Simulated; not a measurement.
# P2Eu2Au2, a composed functional: a self-consistent calculation at fixed positions

Program: an electronic-structure code (development build), plane waves with its own PAW datasets. The cell is strained, with displaced atoms. It was generated, and needn't be a real material.

## Input

Lengths are in Å, energies in eV and positions fractional. Keys for the starting density, mixing and convergence are left out.

```yaml
crystal:
  lattice:
    - [4.357342, -0.058131, 0.017333]
    - [-2.229014, 3.785683, 0.02089]
    - [0.033188, 0.065346, 8.350036]
  atoms:
    - { symbol: P, position: [0.334567, 0.676794, 0.247262] }
    - { symbol: P, position: [0.678705, 0.33311, 0.742032] }
    - { symbol: Eu, position: [0.009436, 0.00586, 0.99997], spin: 7.0 }
    - { symbol: Eu, position: [0.035431, 0.032789, 0.501678], spin: 7.0 }
    - { symbol: Au, position: [0.32301, 0.662669, 0.745384] }
    - { symbol: Au, position: [0.655424, 0.335617, 0.243996] }
kpoints:
  mp_grid: { grid: [3, 3, 1], shift: [0, 0, 0] }
magnetization:
  spin_polarized: true
scf:
  occupations: { method: fermi_dirac }
hamiltonian:
  pseudopotentials: { kind: paw }
  xc:
    exchange: pbe
    correlation: pbe
    exx: { coeff: 0.206, omega: 0.287 }
basis:
  ecutwfc: 420
```

## Result

The hybrid ran on the mesh above. Its free energy and density were then corrected to a 5×5×2 mesh, by adding the change that a PBE run showed between the two meshes.

- Free energy: -45357.9074 eV per cell, -7559.6512 eV per atom (its zero depends on the PAW datasets)
- Valence electrons: 82
- k-points at the start of the run: 5
- Spin: collinear
- Total spin moment of the cell: about 13.9 μB

Electrons near each atom are the smooth valence density's integral over a sphere (radii in Å: P 1.39, Eu 1.40, Au 1.40). The spheres may overlap, only waves up to 11 Å⁻¹ are summed, and the values aren't ionic charges. The spin moments are the program's own, from other spheres that don't overlap.

| Atom | Electrons | Spin moment, μB |
|---|---|---|
| P 1 | 4.60 | -0.07 |
| P 2 | 4.62 | -0.06 |
| Eu 3 | 14.82 | 6.89 |
| Eu 4 | 14.83 | 6.88 |
| Au 5 | 18.02 | -0.03 |
| Au 6 | 18.01 | -0.03 |

Long-wave Fourier components of the smooth valence density, as its integral over the cell times exp(-iG·r), in electrons:

| h k l | d, Å | Re | Im |
|---|---|---|---|
| 0 0 1 | 8.349 | 0.01 | 0.16 |
| 0 0 2 | 4.175 | -10.6 | -2.63 |
| 1 -1 0 | 3.813 | 6.88 | -1.27 |
| 0 1 0 | 3.755 | 6.01 | -2.81 |
| 1 0 0 | 3.725 | 6.38 | -4.08 |
| 1 -1 -1 | 3.469 | 19.1 | 0.66 |
| 1 -1 1 | 3.467 | -19.0 | -2.07 |
| 0 1 1 | 3.445 | -18.0 | 1.09 |
| 1 0 1 | 3.421 | 18.5 | 4.18 |
| 0 1 -1 | 3.405 | 18.3 | 1.35 |
| 1 0 -1 | 3.383 | -18.1 | 0.55 |
| 1 -1 -2 | 2.816 | 31.0 | -0.34 |
| 0 1 2 | 2.814 | 30.8 | -1.55 |
| 1 -1 2 | 2.814 | 30.4 | 0.89 |

This state isn't known to be the ground state.
